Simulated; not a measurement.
# Gd2Se2, r2SCAN +U with spin-orbit coupling: a self-consistent calculation at fixed positions

Program: an electronic-structure code (development build), plane waves with its own PAW datasets. The cell is strained, with displaced atoms. It was generated, and needn't be a real material.

## Input

Lengths are in Å, energies in eV and positions fractional. Keys for the starting density, mixing and convergence are left out.

```yaml
crystal:
  lattice:
    - [-2.79172, -0.002797, 2.813564]
    - [2.788852, 0.010526, 2.810697]
    - [0.013323, 5.622825, 0.007728]
  atoms:
    - { symbol: Gd, position: [0.981951, 0.97483, 0.95385], spin: 7, spin_axis: [-0.08761, -0.99501, -0.0478] }
    - { symbol: Gd, position: [0.509475, 0.464596, 0.529034], spin: 7, spin_axis: [-0.08761, -0.99501, -0.0478] }
    - { symbol: Se, position: [0.970578, 0.930616, 0.497504] }
    - { symbol: Se, position: [0.497429, 0.491609, 0.010818] }
kpoints:
  mp_grid: { grid: [5, 5, 3], shift: [0.5, 0.0, 0.5] }
magnetization:
  noncollinear: true
  spin_orbit: true
scf:
  occupations: { method: fermi_dirac }
hamiltonian:
  pseudopotentials: { kind: paw_fr }
  xc: r2scan
  hubbard:
    projectors: all-electron-ortho-atomic
    sites: [{ species: Gd, l: f, u_eff: 2.42 }]
basis:
  ecutwfc: 500
```

## Result

- Free energy: -29611.4606 eV per cell, -7402.8652 eV per atom (its zero depends on the PAW datasets)
- Energy extrapolated to zero smearing: -29611.4355 eV per cell
- Valence electrons: 68
- k-points at the start of the run: 75
- Spin: spinor wavefunctions
- Total spin moment of the cell: about (-1.3, -14.3, -0.7) μB

Electrons near each atom are the smooth valence density's integral over a sphere (radii in Å: Gd 1.40, Se 1.40). The spheres may overlap, only waves up to 11 Å⁻¹ are summed, and the values aren't ionic charges. The spin moments are the program's own, under a smooth weight round each atom that overlaps its neighbours', so an atom can show some of a neighbour's spin and they needn't add up to the total.

| Atom | Electrons | Spin moment (x, y, z), μB |
|---|---|---|
| Gd 1 | 15.90 | -0.59, -6.74, -0.32 |
| Gd 2 | 15.91 | -0.59, -6.75, -0.32 |
| Se 3 | 15.45 | 0.00, -0.01, 0.00 |
| Se 4 | 15.38 | 0.00, 0.01, 0.00 |

Eigenvalues of the Hubbard occupation matrices (spin and orbital together):

- Gd 1 4f: 0.00 0.00 0.01 0.01 0.01 0.01 0.01 1.00 1.00 1.00 1.00 1.00 1.00 1.00
- Gd 2 4f: 0.00 0.00 0.01 0.01 0.01 0.01 0.01 1.00 1.00 1.00 1.00 1.00 1.00 1.00

Long-wave Fourier components of the smooth valence density, as its integral over the cell times exp(-iG·r), in electrons:

| h k l | d, Å | Re | Im |
|---|---|---|---|
| 0 0 1 | 5.623 | -0.41 | 5.84 |
| 1 0 0 | 3.963 | -0.27 | 4.36 |
| 0 1 0 | 3.959 | -1.02 | 3.91 |
| 0 1 1 | 3.245 | -0.75 | 0.41 |
| 1 0 -1 | 3.242 | -0.85 | -3.51 |
| 1 0 1 | 3.237 | -1.79 | 0.00 |
| 0 1 -1 | 3.229 | -0.73 | -3.17 |
| 1 1 0 | 2.812 | 38.1 | 11.0 |
| 0 0 2 | 2.811 | 38.1 | 0.78 |
| 1 -1 0 | 2.790 | 39.6 | -6.11 |
| 1 1 1 | 2.518 | 0.54 | -0.85 |
| 1 1 -1 | 2.512 | 2.14 | -7.30 |
| 1 -1 -1 | 2.504 | -0.12 | 0.80 |
| 1 -1 1 | 2.495 | 0.86 | 7.25 |

This state isn't known to be the ground state.
